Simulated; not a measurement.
# O3AgCu, PBEsol: a self-consistent calculation at fixed positions

Program: an electronic-structure code (development build), plane waves with its own PAW datasets. The cell is a known structure type with other elements put in, at an estimated volume. It was generated, and needn't be a real material.

## Input

Lengths are in Å, energies in eV and positions fractional. Keys for the starting density, mixing and convergence are left out.

```yaml
crystal:
  lattice:
    - [3.61968405, 0.0, 0.0]
    - [0.0, 3.61968405, 0.0]
    - [0.0, 0.0, 3.83377342]
  atoms:
    - { symbol: O, position: [0.5, 0.0, 0.613] }
    - { symbol: O, position: [0.0, 0.5, 0.613] }
    - { symbol: O, position: [0.5, 0.5, 0.1339] }
    - { symbol: Ag, position: [0.0, 0.0, 0.0] }
    - { symbol: Cu, position: [0.5, 0.5, 0.5281] }
kpoints:
  mp_grid: { grid: [5, 5, 5], shift: [0.0, 0.0, 0.0] }
magnetization:
  spin_polarized: false
scf:
  occupations: { method: gaussian, width: 0.0148 }
  lower_state_search: "off"
hamiltonian:
  pseudopotentials: { kind: paw }
  xc: pbesol
basis:
  ecutwfc: 420
```

## Result

- Free energy: -15783.4126 eV per cell, -3156.6825 eV per atom (its zero depends on the PAW datasets)
- Energy extrapolated to zero smearing: -15783.4120 eV per cell
- Valence electrons: 56
- k-points at the start of the run: 18
- Spin: not polarised

Electrons near each atom are the smooth valence density's integral over a sphere (radii in Å: O 0.95, Ag 1.40, Cu 1.40). The spheres may overlap, only waves up to 11 Å⁻¹ are summed, and the values aren't ionic charges.

| Atom | Electrons |
|---|---|
| O 1 | 5.58 |
| O 2 | 5.58 |
| O 3 | 5.80 |
| Ag 4 | 17.92 |
| Cu 5 | 21.35 |

Long-wave Fourier components of the smooth valence density, as its integral over the cell times exp(-iG·r), in electrons:

| h k l | d, Å | Re | Im |
|---|---|---|---|
| 0 0 1 | 3.834 | -5.13 | 5.51 |
| 0 1 0 | 3.620 | -6.09 | 0.00 |
| 1 0 0 | 3.620 | -6.09 | 0.00 |
| 0 1 1 | 2.632 | 21.9 | 0.69 |
| 0 1 -1 | 2.632 | 21.9 | -0.69 |
| 1 0 1 | 2.632 | 21.9 | 0.69 |
| 1 0 -1 | 2.632 | 21.9 | -0.69 |
| 1 1 0 | 2.559 | 20.3 | 0.00 |
| 1 -1 0 | 2.559 | 20.3 | 0.00 |
| 1 1 1 | 2.129 | 4.52 | -4.55 |
| 1 1 -1 | 2.129 | 4.52 | 4.55 |
| 1 -1 1 | 2.129 | 4.52 | -4.55 |
| 1 -1 -1 | 2.129 | 4.52 | 4.55 |
| 0 0 2 | 1.917 | 18.7 | -12.1 |

This state isn't known to be the ground state.
